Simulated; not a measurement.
# F8Zn2Sr2, a composed functional: a self-consistent calculation at fixed positions

Program: an electronic-structure code (development build), plane waves with its own PAW datasets. The cell is a slab in vacuum. It was generated, and needn't be a real material.

## Input

Lengths are in Å, energies in eV and positions fractional. Keys for the starting density, mixing and convergence are left out.

```yaml
crystal:
  lattice:
    - [6.95638, 0.0, 0.0]
    - [0.14605, 7.403535, 0.0]
    - [0.0, 0.0, 19.67612848]
  atoms:
    - { symbol: F, position: [0.662954, 0.494896, 0.51250778] }
    - { symbol: F, position: [0.285619, 0.120606, 0.43199555] }
    - { symbol: F, position: [0.714392, 0.120052, 0.48048767] }
    - { symbol: F, position: [0.086618, 0.992889, 0.56396966] }
    - { symbol: F, position: [0.440322, 0.864755, 0.52860959] }
    - { symbol: F, position: [0.101435, 0.766715, 0.45849061] }
    - { symbol: F, position: [0.362682, 0.238938, 0.56800445] }
    - { symbol: F, position: [0.046457, 0.352968, 0.49173837] }
    - { symbol: Zn, position: [0.776038, 0.314957, 0.52687696] }
    - { symbol: Zn, position: [0.293448, 0.066193, 0.53058205] }
    - { symbol: Sr, position: [0.790147, 0.81032, 0.52880323] }
    - { symbol: Sr, position: [0.295859, 0.546794, 0.53252288] }
kpoints:
  mp_grid: { grid: [3, 3, 1], shift: [0.0, 0.0, 0.0] }
magnetization:
  spin_polarized: false
scf:
  occupations: { method: fermi_dirac }
  lower_state_search: "off"
hamiltonian:
  pseudopotentials: { kind: paw }
  xc: { exchange: { rpbe: 0.9, pbe: 0.1 }, correlation: pbesol }
efield:
  axis: 3
  dipole_correction: true
basis:
  ecutwfc: 420
```

## Result

- Free energy: -20272.7942 eV per cell, -1689.3995 eV per atom (its zero depends on the PAW datasets)
- Energy extrapolated to zero smearing: -20272.7597 eV per cell
- Valence electrons: 100
- k-points at the start of the run: 5
- Spin: not polarised

Electrons near each atom are the smooth valence density's integral over a sphere (radii in Å: F 0.96, Zn 1.40, Sr 1.40). The spheres may overlap, only waves up to 11 Å⁻¹ are summed, and the values aren't ionic charges.

| Atom | Electrons |
|---|---|
| F 1 | 6.91 |
| F 2 | 6.62 |
| F 3 | 6.73 |
| F 4 | 6.81 |
| F 5 | 6.77 |
| F 6 | 6.64 |
| F 7 | 6.92 |
| F 8 | 6.67 |
| Zn 9 | 13.06 |
| Zn 10 | 14.06 |
| Sr 11 | 7.96 |
| Sr 12 | 7.98 |

Long-wave Fourier components of the smooth valence density, as the integral over the cell of the density times exp(-iG·r), in electrons:

| h k l | d, Å | Re | Im |
|---|---|---|---|
| 0 0 1 | 19.676 | -96.0 | 9.09 |
| 0 0 2 | 9.838 | 84.6 | -16.9 |
| 0 1 0 | 7.404 | 12.8 | -14.3 |
| 1 0 0 | 6.955 | -0.74 | -11.6 |
| 0 1 1 | 6.929 | -10.1 | 14.1 |
| 0 1 -1 | 6.929 | -13.1 | 12.8 |
| 0 0 3 | 6.559 | -68.2 | 22.7 |
| 1 0 1 | 6.557 | 1.45 | 7.62 |
| 1 0 -1 | 6.557 | -0.06 | 12.3 |
| 0 1 2 | 5.916 | 5.33 | -12.3 |
| 0 1 -2 | 5.916 | 10.9 | -9.82 |
| 1 0 2 | 5.679 | -1.95 | -0.81 |
| 1 0 -2 | 5.679 | 0.78 | -9.90 |
| 1 1 0 | 5.120 | -0.93 | -11.2 |

This state isn't known to be the ground state.
